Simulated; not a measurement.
# Pt4As8, r2SCAN with spin-orbit coupling: a self-consistent calculation at fixed positions

Program: an electronic-structure code (development build), plane waves with its own PAW datasets. The cell is a known structure type with other elements put in, at an estimated volume. It was generated, and needn't be a real material.

## Input

Lengths are in Å, energies in eV and positions fractional. Keys for the starting density, mixing and convergence are left out.

```yaml
crystal:
  lattice:
    - [6.070765, 0.0, 0.0]
    - [0.0, 6.087609, 0.0]
    - [-2.432226, 0.0, 5.675643]
  atoms:
    - { symbol: Pt, position: [0.282, 0.0, 0.293] }
    - { symbol: Pt, position: [0.718, 0.5, 0.207] }
    - { symbol: Pt, position: [0.718, 0.0, 0.707] }
    - { symbol: Pt, position: [0.282, 0.5, 0.793] }
    - { symbol: As, position: [0.338, 0.366, 0.182] }
    - { symbol: As, position: [0.662, 0.866, 0.318] }
    - { symbol: As, position: [0.662, 0.634, 0.818] }
    - { symbol: As, position: [0.338, 0.134, 0.682] }
    - { symbol: As, position: [0.151, 0.625, 0.37] }
    - { symbol: As, position: [0.849, 0.125, 0.13] }
    - { symbol: As, position: [0.849, 0.375, 0.63] }
    - { symbol: As, position: [0.151, 0.875, 0.87] }
kpoints:
  mp_grid: { grid: [3, 3, 3], shift: [0.0, 0.0, 0.5] }
magnetization:
  noncollinear: true
  spin_orbit: true
scf:
  occupations: { method: fermi_dirac }
hamiltonian:
  pseudopotentials: { kind: paw_fr }
  xc: r2scan
basis:
  ecutwfc: 500
```

## Result

- Free energy: -88943.6523 eV per cell, -7411.9710 eV per atom (its zero depends on the PAW datasets)
- Energy extrapolated to zero smearing: -88943.5662 eV per cell
- Valence electrons: 192
- k-points at the start of the run: 10
- Spin: spinor wavefunctions, with every site's spin moment under 0.01 μB

Electrons near each atom are the smooth valence density's integral over a sphere (radii in Å: Pt 1.40, As 1.40). The spheres may overlap, only waves up to 11 Å⁻¹ are summed, and the values aren't ionic charges.

| Atom | Electrons |
|---|---|
| Pt 1 | 17.40 |
| Pt 2 | 17.40 |
| Pt 3 | 17.40 |
| Pt 4 | 17.40 |
| As 5 | 14.47 |
| As 6 | 14.47 |
| As 7 | 14.47 |
| As 8 | 14.47 |
| As 9 | 14.22 |
| As 10 | 14.22 |
| As 11 | 14.22 |
| As 12 | 14.22 |

Long-wave Fourier components of the smooth valence density, as the integral over the cell of the density times exp(-iG·r), in electrons:

| h k l | d, Å | Re | Im |
|---|---|---|---|
| 1 0 0 | 5.580 | -9.27 | 0.00 |
| 0 1 1 | 4.151 | -4.67 | 0.00 |
| 0 1 -1 | 4.151 | -4.67 | 0.00 |
| 1 1 0 | 4.113 | -2.82 | 0.00 |
| 1 -1 0 | 4.113 | 2.82 | 0.00 |
| 1 1 -1 | 3.914 | 29.1 | 0.00 |
| 1 -1 -1 | 3.914 | 29.1 | 0.00 |
| 1 0 -2 | 3.064 | -8.98 | 0.00 |
| 0 2 0 | 3.044 | 39.5 | 0.00 |
| 1 1 1 | 2.949 | 15.9 | 0.00 |
| 1 -1 1 | 2.949 | 15.9 | 0.00 |
| 0 0 2 | 2.838 | -63.1 | 0.00 |
| 2 0 0 | 2.790 | -66.6 | 0.00 |
| 1 1 -2 | 2.737 | 18.7 | 0.00 |

This state isn't known to be the ground state.
